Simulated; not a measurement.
# C2Si, PBE: a self-consistent calculation at fixed positions

Program: an electronic-structure code (development build), plane waves with its own PAW datasets. The cell is a known structure type with other elements put in, then strained and with its atoms displaced. It was generated, and needn't be a real material.

## Input

Lengths are in Å, energies in eV and positions fractional. Keys for the starting density, mixing and convergence are left out.

```yaml
crystal:
  lattice:
    - [0.065607, 2.567615, 2.543964]
    - [2.528378, 0.069868, 2.539702]
    - [2.552147, 2.587122, 0.0461]
  atoms:
    - { symbol: C, position: [0.208496, 0.283055, 0.245626] }
    - { symbol: C, position: [0.765967, 0.743278, 0.742105] }
    - { symbol: Si, position: [0.039061, 0.993936, 0.913933] }
kpoints:
  mp_grid: { grid: [6, 6, 6], shift: [0.0, 0.0, 0.5] }
magnetization:
  spin_polarized: false
scf:
  occupations: { method: fermi_dirac }
  lower_state_search: "off"
hamiltonian:
  pseudopotentials: { kind: paw }
  xc: pbe
basis:
  ecutwfc: 420
```

## Result

- Free energy: -1131.4274 eV per cell, -377.1425 eV per atom (its zero depends on the PAW datasets)
- Energy extrapolated to zero smearing: -1131.4113 eV per cell
- Valence electrons: 12
- k-points at the start of the run: 108
- Spin: not polarised

Electrons near each atom are the smooth valence density's integral over a sphere (radii in Å: C 1.06, Si 1.40). The spheres may overlap, only waves up to 11 Å⁻¹ are summed, and the values aren't ionic charges.

| Atom | Electrons |
|---|---|
| C 1 | 3.53 |
| C 2 | 3.50 |
| Si 3 | 3.90 |

Long-wave Fourier components of the smooth valence density, as its integral over the cell times exp(-iG·r), in electrons:

| h k l | d, Å | Re | Im |
|---|---|---|---|
| 1 1 1 | 2.983 | 0.74 | 0.35 |
| 0 0 1 | 2.911 | 0.72 | 0.51 |
| 1 0 0 | 2.881 | 1.61 | -0.18 |
| 0 1 0 | 2.875 | 0.35 | 0.08 |
| 1 0 1 | 2.541 | -3.12 | -0.24 |
| 1 1 0 | 2.518 | -3.15 | -0.11 |
| 0 1 1 | 2.506 | -3.18 | 0.51 |
| 1 1 2 | 1.816 | 1.66 | 0.06 |
| 2 1 1 | 1.806 | 1.58 | 0.20 |
| 1 2 1 | 1.791 | 1.50 | -0.11 |
| 0 1 -1 | 1.771 | 1.38 | -0.11 |
| 1 0 -1 | 1.762 | 1.46 | 0.13 |
| 1 -1 0 | 1.754 | 1.31 | 0.26 |
| 2 1 2 | 1.555 | 0.02 | -0.14 |

This state isn't known to be the ground state.
